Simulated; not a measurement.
# Fe2O4, PBE +U: a self-consistent calculation at fixed positions

Program: an electronic-structure code (development build), plane waves with its own PAW datasets. The cell is a known structure type with other elements put in, at an estimated volume. It was generated, and needn't be a real material.

## Input

Lengths are in Å, energies in eV and positions fractional. Keys for the starting density, mixing and convergence are left out.

```yaml
crystal:
  lattice:
    - [4.56546884, 0.0, 0.0]
    - [0.0, 4.56546884, 0.0]
    - [0.0, 0.0, 3.0011186]
  atoms:
    - { symbol: Fe, position: [0.0, 0.0, 0.0], spin: 4.0 }
    - { symbol: Fe, position: [0.5, 0.5, 0.5], spin: 4.0 }
    - { symbol: O, position: [0.304, 0.304, 0.0] }
    - { symbol: O, position: [0.696, 0.696, 0.0] }
    - { symbol: O, position: [0.804, 0.196, 0.5] }
    - { symbol: O, position: [0.196, 0.804, 0.5] }
kpoints:
  mp_grid: { grid: [4, 4, 6], shift: [0.5, 0.5, 0.0] }
magnetization:
  spin_polarized: true
scf:
  occupations: { method: gaussian, width: 0.0846 }
hamiltonian:
  pseudopotentials: { kind: paw }
  xc: pbe
  hubbard:
    projectors: all-electron-ortho-atomic
    sites: [{ species: Fe, l: d, u_eff: 6.06 }]
basis:
  ecutwfc: 420
```

## Result

- Free energy: -11220.6869 eV per cell, -1870.1145 eV per atom (its zero depends on the PAW datasets)
- Energy extrapolated to zero smearing: -11220.6845 eV per cell
- Valence electrons: 56
- k-points at the start of the run: 12
- Spin: collinear
- Total spin moment of the cell: about 8.2 μB

Electrons near each atom are the smooth valence density's integral over a sphere (radii in Å: Fe 1.40, O 0.95). The spheres may overlap, only waves up to 11 Å⁻¹ are summed, and the values aren't ionic charges. The spin moments are the program's own, from other spheres that don't overlap.

| Atom | Electrons | Spin moment, μB |
|---|---|---|
| Fe 1 | 16.08 | 3.72 |
| Fe 2 | 16.08 | 3.72 |
| O 3 | 5.65 | -0.01 |
| O 4 | 5.65 | -0.01 |
| O 5 | 5.65 | -0.01 |
| O 6 | 5.65 | -0.01 |

Long-wave Fourier components of the smooth valence density, as its integral over the cell times exp(-iG·r), in electrons:

| h k l | d, Å | Re | Im |
|---|---|---|---|
| 1 1 0 | 3.228 | 24.9 | 0.00 |
| 1 -1 0 | 3.228 | 24.9 | 0.00 |
| 0 1 1 | 2.508 | 14.7 | 0.00 |
| 0 1 -1 | 2.508 | 14.7 | 0.00 |
| 1 0 1 | 2.508 | 14.7 | 0.00 |
| 1 0 -1 | 2.508 | 14.7 | 0.00 |
| 0 2 0 | 2.283 | 7.68 | 0.00 |
| 2 0 0 | 2.283 | 7.68 | 0.00 |
| 1 1 1 | 2.198 | -12.1 | 0.00 |
| 1 1 -1 | 2.198 | -12.1 | 0.00 |
| 1 -1 1 | 2.198 | 12.1 | 0.00 |
| 1 -1 -1 | 2.198 | 12.1 | 0.00 |
| 1 2 0 | 2.042 | 7.34 | 0.00 |
| 1 -2 0 | 2.042 | -7.34 | 0.00 |

This state isn't known to be the ground state.
